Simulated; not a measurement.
# Mo2Cr4, PBEsol: a self-consistent calculation at fixed positions

Program: an electronic-structure code (development build), plane waves with its own PAW datasets. The cell is a known structure type with other elements put in, then strained and with its atoms displaced. It was generated, and needn't be a real material.

## Input

Lengths are in Å, energies in eV and positions fractional. Keys for the starting density, mixing and convergence are left out.

```yaml
crystal:
  lattice:
    - [0.039699, 3.672852, 3.707001]
    - [3.440102, 0.070112, 3.676587]
    - [3.339609, 3.541946, 0.170605]
  atoms:
    - { symbol: Mo, position: [0.011751, 0.950312, 0.045844] }
    - { symbol: Mo, position: [0.255854, 0.219342, 0.262525] }
    - { symbol: Cr, position: [0.584212, 0.627789, 0.670188] }
    - { symbol: Cr, position: [0.117246, 0.628547, 0.624806] }
    - { symbol: Cr, position: [0.664074, 0.62185, 0.10719] }
    - { symbol: Cr, position: [0.630748, 0.111103, 0.645771] }
kpoints:
  mp_grid: { grid: [5, 5, 5], shift: [0.5, 0.0, 0.5] }
magnetization:
  spin_polarized: false
scf:
  occupations: { method: methfessel_paxton, width: 0.1016 }
  lower_state_search: "off"
hamiltonian:
  pseudopotentials: { kind: paw }
  xc: pbesol
basis:
  ecutwfc: 420
```

## Result

- Free energy: -23189.6447 eV per cell, -3864.9408 eV per atom (its zero depends on the PAW datasets)
- Energy extrapolated to zero smearing: -23189.6446 eV per cell
- Valence electrons: 84
- k-points at the start of the run: 63
- Spin: not polarised

Electrons near each atom are the smooth valence density's integral over a sphere (radii in Å: Mo 1.40, Cr 1.40). The spheres may overlap, only waves up to 11 Å⁻¹ are summed, and the values aren't ionic charges.

| Atom | Electrons |
|---|---|
| Mo 1 | 12.51 |
| Mo 2 | 12.47 |
| Cr 3 | 13.75 |
| Cr 4 | 13.83 |
| Cr 5 | 13.89 |
| Cr 6 | 13.79 |

Long-wave Fourier components of the smooth valence density, as its integral over the cell times exp(-iG·r), in electrons:

| h k l | d, Å | Re | Im |
|---|---|---|---|
| 1 1 1 | 4.156 | -7.46 | -5.29 |
| 1 0 0 | 4.094 | -5.08 | 5.13 |
| 0 1 0 | 4.059 | -3.52 | 9.90 |
| 0 0 1 | 3.902 | -2.55 | 6.74 |
| 1 1 0 | 3.600 | -0.84 | 1.29 |
| 1 0 1 | 3.568 | -1.70 | -2.14 |
| 0 1 1 | 3.368 | -4.09 | -0.42 |
| 2 1 1 | 2.609 | 12.6 | -6.96 |
| 1 2 1 | 2.511 | 11.9 | 2.98 |
| 1 -1 0 | 2.473 | 11.0 | -3.19 |
| 0 1 -1 | 2.465 | 10.7 | 5.96 |
| 1 1 2 | 2.426 | 11.7 | -0.83 |
| 1 0 -1 | 2.410 | 10.8 | 8.68 |
| 2 2 1 | 2.212 | 19.5 | -11.6 |

This state isn't known to be the ground state.
